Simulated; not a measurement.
# OsAl, a composed functional: a self-consistent calculation at fixed positions

Program: an electronic-structure code (development build), plane waves with its own PAW datasets. The cell is a crystal's, with a point defect. It was generated, and needn't be a real material.

## Input

Lengths are in Å, energies in eV and positions fractional. Keys for the starting density, mixing and convergence are left out.

```yaml
crystal:
  lattice:
    - [-1.942553, 0.023223, 1.942432]
    - [1.875609, 0.003783, 1.875488]
    - [-0.01944, 3.887871, 0.027006]
  atoms:
    - { symbol: Os, position: [0.033956, 0.909296, 0.966398], spin: 2.0 }
    - { symbol: Al, position: [0.582317, 0.571693, 0.482795], spin: 0.0 }
kpoints:
  mp_grid: { grid: [7, 7, 5], shift: [0, 0, 0] }
magnetization:
  spin_polarized: true
scf:
  occupations: { method: fermi_dirac }
hamiltonian:
  pseudopotentials: { kind: paw }
  xc:
    exchange: pbe
    correlation: pbe
    exx: { coeff: 0.458, omega: 0.263 }
basis:
  ecutwfc: 420
```

## Result

- Free energy: -11925.2337 eV per cell, -5962.6168 eV per atom (its zero depends on the PAW datasets)
- Energy extrapolated to zero smearing: -11925.2239 eV per cell
- Valence electrons: 19
- k-points at the start of the run: 123
- Spin: collinear
- Total spin moment of the cell: about 1.3 μB

Electrons near each atom are the smooth valence density's integral over a sphere (radii in Å: Os 1.40, Al 1.40). The spheres may overlap, only waves up to 11 Å⁻¹ are summed, and the values aren't ionic charges. The spin moments are the program's own, from other spheres that don't overlap.

| Atom | Electrons | Spin moment, μB |
|---|---|---|
| Os 1 | 15.14 | 1.06 |
| Al 2 | 2.68 | -0.01 |

Long-wave Fourier components of the smooth valence density, as its integral over the cell times exp(-iG·r), in electrons:

| h k l | d, Å | Re | Im |
|---|---|---|---|
| 0 0 1 | 3.887 | 9.93 | 2.26 |
| 1 0 0 | 2.747 | 7.84 | -1.55 |
| 0 1 0 | 2.652 | 6.43 | 4.50 |
| 1 0 1 | 2.261 | 6.23 | -0.01 |
| 1 0 -1 | 2.226 | 5.50 | -2.49 |
| 0 1 1 | 2.194 | 4.15 | 4.18 |
| 0 1 -1 | 2.188 | 5.50 | 2.08 |
| 0 0 2 | 1.944 | 4.02 | 1.84 |
| 1 -1 0 | 1.908 | 3.14 | -3.25 |
| 1 1 0 | 1.908 | 4.22 | 1.73 |
| 1 1 1 | 1.722 | 3.24 | 1.87 |
| 1 -1 1 | 1.720 | 3.26 | -2.00 |
| 1 -1 -1 | 1.706 | 2.13 | -3.07 |
| 1 1 -1 | 1.704 | 3.66 | 0.38 |

This state isn't known to be the ground state.
